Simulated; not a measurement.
# Fe4O8H4, a composed functional: a self-consistent calculation at fixed positions

Program: an electronic-structure code (development build), plane waves with its own PAW datasets. The cell is a known structure type with other elements put in, at an estimated volume. It was generated, and needn't be a real material.

## Input

Lengths are in Å, energies in eV and positions fractional. Keys for the starting density, mixing and convergence are left out.

```yaml
crystal:
  lattice:
    - [9.11470666, 0.0, 0.0]
    - [0.0, 2.76853527, 0.0]
    - [0.0, 0.0, 4.21101508]
  atoms:
    - { symbol: Fe, position: [0.3556, 0.25, 0.55083] }
    - { symbol: Fe, position: [0.1444, 0.75, 0.05083] }
    - { symbol: Fe, position: [0.8556, 0.25, 0.94917] }
    - { symbol: Fe, position: [0.6444, 0.75, 0.44917] }
    - { symbol: O, position: [0.1927, 0.25, 0.3001] }
    - { symbol: O, position: [0.3073, 0.75, 0.8001] }
    - { symbol: O, position: [0.6927, 0.25, 0.1999] }
    - { symbol: O, position: [0.8073, 0.75, 0.6999] }
    - { symbol: O, position: [0.4437, 0.75, 0.3056] }
    - { symbol: O, position: [0.0563, 0.25, 0.8056] }
    - { symbol: O, position: [0.9437, 0.75, 0.1944] }
    - { symbol: O, position: [0.5563, 0.25, 0.6944] }
    - { symbol: H, position: [0.423767, 0.75, 0.09535] }
    - { symbol: H, position: [0.076233, 0.25, 0.59535] }
    - { symbol: H, position: [0.923767, 0.75, 0.40465] }
    - { symbol: H, position: [0.576233, 0.25, 0.90465] }
kpoints:
  mp_grid: { grid: [2, 6, 4], shift: [0.0, 0.0, 0.0] }
magnetization:
  spin_polarized: false
scf:
  occupations: { method: fermi_dirac, width: 0.0124 }
  lower_state_search: "off"
hamiltonian:
  pseudopotentials: { kind: paw }
  xc: { exchange: { pbe: 0.51, b88: 0.49 }, correlation: lyp }
basis:
  ecutwfc: 420
```

## Result

- Free energy: -22546.5327 eV per cell, -1409.1583 eV per atom (its zero depends on the PAW datasets)
- Energy extrapolated to zero smearing: -22546.5311 eV per cell
- Valence electrons: 116
- k-points at the start of the run: 24
- Spin: not polarised

Electrons near each atom are the smooth valence density's integral over a sphere (radii in Å: Fe 1.40, O 0.95, H 0.66). The spheres may overlap, only waves up to 11 Å⁻¹ are summed, and the values aren't ionic charges.

| Atom | Electrons |
|---|---|
| Fe 1 | 17.75 |
| Fe 2 | 17.75 |
| Fe 3 | 17.75 |
| Fe 4 | 17.75 |
| O 5 | 5.87 |
| O 6 | 5.87 |
| O 7 | 5.87 |
| O 8 | 5.87 |
| O 9 | 6.07 |
| O 10 | 6.07 |
| O 11 | 6.07 |
| O 12 | 6.07 |
| H 13 | 1.27 |
| H 14 | 1.27 |
| H 15 | 1.27 |
| H 16 | 1.27 |

Long-wave Fourier components of the smooth valence density, as its integral over the cell times exp(-iG·r), in electrons:

| h k l | d, Å | Re | Im |
|---|---|---|---|
| 2 0 0 | 4.557 | -11.3 | 0.00 |
| 1 0 1 | 3.823 | 32.1 | 0.00 |
| 1 0 -1 | 3.823 | 32.1 | 0.00 |
| 2 0 1 | 3.093 | -13.3 | 0.00 |
| 2 0 -1 | 3.093 | 13.3 | 0.00 |
| 3 0 1 | 2.464 | -28.3 | 0.00 |
| 3 0 -1 | 2.464 | -28.3 | 0.00 |
| 2 1 0 | 2.366 | 17.0 | 0.00 |
| 2 -1 0 | 2.366 | -17.0 | 0.00 |
| 0 1 1 | 2.313 | 13.0 | 0.00 |
| 0 1 -1 | 2.313 | -13.0 | 0.00 |
| 4 0 0 | 2.279 | -30.0 | 0.00 |
| 1 1 1 | 2.242 | 30.9 | 0.00 |
| 1 1 -1 | 2.242 | 30.9 | 0.00 |

This state isn't known to be the ground state.
